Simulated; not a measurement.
# Yb2Ru6, PBE +U: a self-consistent calculation at fixed positions

Program: an electronic-structure code (development build), plane waves with its own PAW datasets. The cell is a known structure type with other elements put in, at an estimated volume. It was generated, and needn't be a real material.

## Input

Lengths are in Å, energies in eV and positions fractional. Keys for the starting density, mixing and convergence are left out.

```yaml
crystal:
  lattice:
    - [7.89311062, 0.0, 0.0]
    - [0.0, 3.94655531, 0.0]
    - [0.0, 0.0, 3.94655531]
  atoms:
    - { symbol: Yb, position: [0.0, 0.0, 0.0], spin: 1.0 }
    - { symbol: Yb, position: [0.5, 0.0, 0.0], spin: 1.0 }
    - { symbol: Ru, position: [0.0, 0.5, 0.5], spin: 2.0 }
    - { symbol: Ru, position: [0.5, 0.5, 0.5], spin: 2.0 }
    - { symbol: Ru, position: [0.25, 0.0, 0.5], spin: 2.0 }
    - { symbol: Ru, position: [0.75, 0.0, 0.5], spin: 2.0 }
    - { symbol: Ru, position: [0.25, 0.5, 0.0], spin: 2.0 }
    - { symbol: Ru, position: [0.75, 0.5, 0.0], spin: 2.0 }
kpoints:
  mp_grid: { grid: [3, 5, 5], shift: [0.0, 0.0, 0.0] }
magnetization:
  spin_polarized: true
scf:
  occupations: { method: fermi_dirac }
hamiltonian:
  pseudopotentials: { kind: paw }
  xc: pbe
  hubbard:
    projectors: all-electron-ortho-atomic
    sites: [{ species: Ru, l: d, u_eff: 3.44 }]
basis:
  ecutwfc: 420
```

## Result

- Free energy: -62840.4956 eV per cell, -7855.0619 eV per atom (its zero depends on the PAW datasets)
- Energy extrapolated to zero smearing: -62840.3238 eV per cell
- Valence electrons: 144
- k-points at the start of the run: 12
- Spin: collinear
- Total spin moment of the cell: about 6.8 μB

Electrons near each atom are the smooth valence density's integral over a sphere (radii in Å: Yb 1.40, Ru 1.40). The spheres may overlap, only waves up to 11 Å⁻¹ are summed, and the values aren't ionic charges. The spin moments are the program's own, from other spheres that don't overlap.

| Atom | Electrons | Spin moment, μB |
|---|---|---|
| Yb 1 | 22.52 | 0.47 |
| Yb 2 | 22.52 | 0.47 |
| Ru 3 | 15.29 | 1.00 |
| Ru 4 | 15.29 | 1.00 |
| Ru 5 | 15.30 | 0.93 |
| Ru 6 | 15.30 | 0.93 |
| Ru 7 | 15.30 | 0.93 |
| Ru 8 | 15.30 | 0.93 |

Long-wave Fourier components of the smooth valence density, as its integral over the cell times exp(-iG·r), in electrons:

| h k l | d, Å | Re | Im |
|---|---|---|---|
| 0 0 1 | 3.947 | 14.1 | 0.00 |
| 0 1 0 | 3.947 | 14.1 | 0.00 |
| 2 0 0 | 3.947 | 14.1 | 0.00 |
| 0 1 1 | 2.791 | 13.2 | 0.00 |
| 0 1 -1 | 2.791 | 13.2 | 0.00 |
| 2 0 1 | 2.791 | 13.2 | 0.00 |
| 2 0 -1 | 2.791 | 13.2 | 0.00 |
| 2 1 0 | 2.791 | 13.2 | 0.00 |
| 2 -1 0 | 2.791 | 13.2 | 0.00 |
| 2 1 1 | 2.279 | 69.2 | 0.00 |
| 2 1 -1 | 2.279 | 69.2 | 0.00 |
| 2 -1 1 | 2.279 | 69.2 | 0.00 |
| 2 -1 -1 | 2.279 | 69.2 | 0.00 |
| 0 0 2 | 1.973 | 57.0 | 0.00 |

This state isn't known to be the ground state.
